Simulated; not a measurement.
# Pt4Pb2Bi2, r2SCANh: a self-consistent calculation at fixed positions

Program: an electronic-structure code (development build), plane waves with its own PAW datasets. The cell is a known structure type with other elements put in, then strained and with its atoms displaced. It was generated, and needn't be a real material.

## Input

Lengths are in Å, energies in eV and positions fractional. Keys for the starting density, mixing and convergence are left out.

```yaml
crystal:
  lattice:
    - [3.666518, 4.396333, -0.001915]
    - [3.730723, -4.449395, 0.056516]
    - [-1.842233, 0.048577, -5.414139]
  atoms:
    - { symbol: Pt, position: [0.90603, 0.89562, 0.381759] }
    - { symbol: Pt, position: [0.52582, 0.590534, 0.455173] }
    - { symbol: Pt, position: [0.218178, 0.669649, 0.100276] }
    - { symbol: Pt, position: [0.64833, 0.155781, 0.075777] }
    - { symbol: Pb, position: [0.102778, 0.068299, 0.027245] }
    - { symbol: Pb, position: [0.615614, 0.627767, 0.013173] }
    - { symbol: Bi, position: [0.451159, 0.085855, 0.511096] }
    - { symbol: Bi, position: [0.027618, 0.546583, 0.609052] }
kpoints:
  mp_grid: { grid: [2, 2, 2], shift: [0, 0, 0] }
magnetization:
  spin_polarized: false
scf:
  occupations: { method: gaussian, width: 0.0183 }
hamiltonian:
  pseudopotentials: { kind: paw }
  xc: r2scanh
basis:
  ecutwfc: 500
```

## Result

The hybrid ran on the mesh above. Its free energy and density were then corrected to a 4×3×4 mesh, by adding the change that an r2SCAN run showed between the two meshes.

- Free energy: -98800.2899 eV per cell, -12350.0362 eV per atom (its zero depends on the PAW datasets)
- Valence electrons: 130
- k-points at the start of the run: 8
- Spin: not polarised

Electrons near each atom are the smooth valence density's integral over a sphere (radii in Å: Pt 1.40, Pb 1.40, Bi 1.40). The spheres may overlap, only waves up to 11 Å⁻¹ are summed, and the values aren't ionic charges.

| Atom | Electrons |
|---|---|
| Pt 1 | 17.20 |
| Pt 2 | 17.08 |
| Pt 3 | 17.31 |
| Pt 4 | 16.94 |
| Pb 5 | 12.11 |
| Pb 6 | 12.37 |
| Bi 7 | 12.79 |
| Bi 8 | 12.83 |

Long-wave Fourier components of the smooth valence density, as its integral over the cell times exp(-iG·r), in electrons:

| h k l | d, Å | Re | Im |
|---|---|---|---|
| 0 1 0 | 5.507 | 1.57 | 19.1 |
| 1 0 0 | 5.457 | -7.56 | 3.34 |
| 0 0 1 | 5.400 | 1.09 | -25.0 |
| 0 1 -1 | 4.505 | -2.63 | 2.87 |
| 1 0 -1 | 4.429 | -1.99 | -7.09 |
| 1 -1 0 | 4.422 | 1.59 | -2.45 |
| 1 1 -1 | 3.505 | 8.18 | 14.0 |
| 1 1 0 | 3.493 | 14.1 | 13.1 |
| 1 -1 1 | 3.443 | -7.08 | -2.29 |
| 1 0 1 | 3.435 | 4.98 | -0.66 |
| 0 1 1 | 3.425 | 11.8 | -16.0 |
| 1 -1 -1 | 3.400 | -14.1 | 11.8 |
| 0 2 -1 | 2.771 | -13.8 | -21.5 |
| 0 2 0 | 2.753 | 11.1 | -39.3 |

This state isn't known to be the ground state.
